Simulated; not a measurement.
# Ag2In2Se4, LDA with spin-orbit coupling: a self-consistent calculation at fixed positions

Program: an electronic-structure code (development build), plane waves with its own PAW datasets. The cell is a known structure type with other elements put in, at an estimated volume. It was generated, and needn't be a real material.

## Input

Lengths are in Å, energies in eV and positions fractional. Keys for the starting density, mixing and convergence are left out.

```yaml
crystal:
  lattice:
    - [0.0, 6.105673, 0.0]
    - [6.105673, 0.0, 0.0]
    - [3.052837, 3.052837, -5.499931]
  atoms:
    - { symbol: Ag, position: [0.0, 0.0, 0.0] }
    - { symbol: Ag, position: [0.75, 0.25, 0.5] }
    - { symbol: In, position: [0.5, 0.5, 0.0] }
    - { symbol: In, position: [0.25, 0.75, 0.5] }
    - { symbol: Se, position: [0.375, 0.425, 0.75] }
    - { symbol: Se, position: [0.575, 0.125, 0.25] }
    - { symbol: Se, position: [0.875, 0.825, 0.75] }
    - { symbol: Se, position: [0.175, 0.625, 0.25] }
kpoints:
  mp_grid: { grid: [4, 4, 4], shift: [0.0, 0.0, 0.5] }
magnetization:
  noncollinear: true
  spin_orbit: true
scf:
  occupations: { method: fermi_dirac }
hamiltonian:
  pseudopotentials: { kind: paw_fr }
  xc: lda
basis:
  ecutwfc: 420
```

## Result

- Free energy: -47373.4011 eV per cell, -5921.6751 eV per atom (its zero depends on the PAW datasets)
- Energy extrapolated to zero smearing: -47373.4008 eV per cell
- Valence electrons: 128
- k-points at the start of the run: 11
- Spin: spinor wavefunctions, with every site's spin moment under 0.01 μB

Electrons near each atom are the smooth valence density's integral over a sphere (radii in Å: Ag 1.40, In 1.40, Se 1.40). The spheres may overlap, only waves up to 11 Å⁻¹ are summed, and the values aren't ionic charges.

| Atom | Electrons |
|---|---|
| Ag 1 | 17.93 |
| Ag 2 | 17.93 |
| In 3 | 11.93 |
| In 4 | 11.93 |
| Se 5 | 15.24 |
| Se 6 | 15.24 |
| Se 7 | 15.24 |
| Se 8 | 15.24 |

Long-wave Fourier components of the smooth valence density, as its integral over the cell times exp(-iG·r), in electrons:

| h k l | d, Å | Re | Im |
|---|---|---|---|
| 0 1 0 | 5.338 | -0.15 | 0.15 |
| 1 0 0 | 5.338 | -0.15 | -0.15 |
| 0 1 1 | 5.338 | -0.15 | -0.15 |
| 1 0 1 | 5.338 | -0.15 | 0.15 |
| 1 1 0 | 3.396 | 44.0 | 44.7 |
| 1 -1 1 | 3.396 | 44.0 | 44.7 |
| 1 -1 -1 | 3.396 | 44.0 | -44.7 |
| 1 1 2 | 3.396 | 44.0 | -44.7 |
| 0 1 -1 | 3.143 | 10.2 | 10.2 |
| 1 0 -1 | 3.143 | 10.2 | -10.2 |
| 0 1 2 | 3.143 | 10.2 | -10.2 |
| 1 0 2 | 3.143 | 10.2 | 10.2 |
| 0 2 1 | 3.053 | 1.03 | 0.00 |
| 2 0 1 | 3.053 | 1.03 | 0.00 |

This state isn't known to be the ground state.
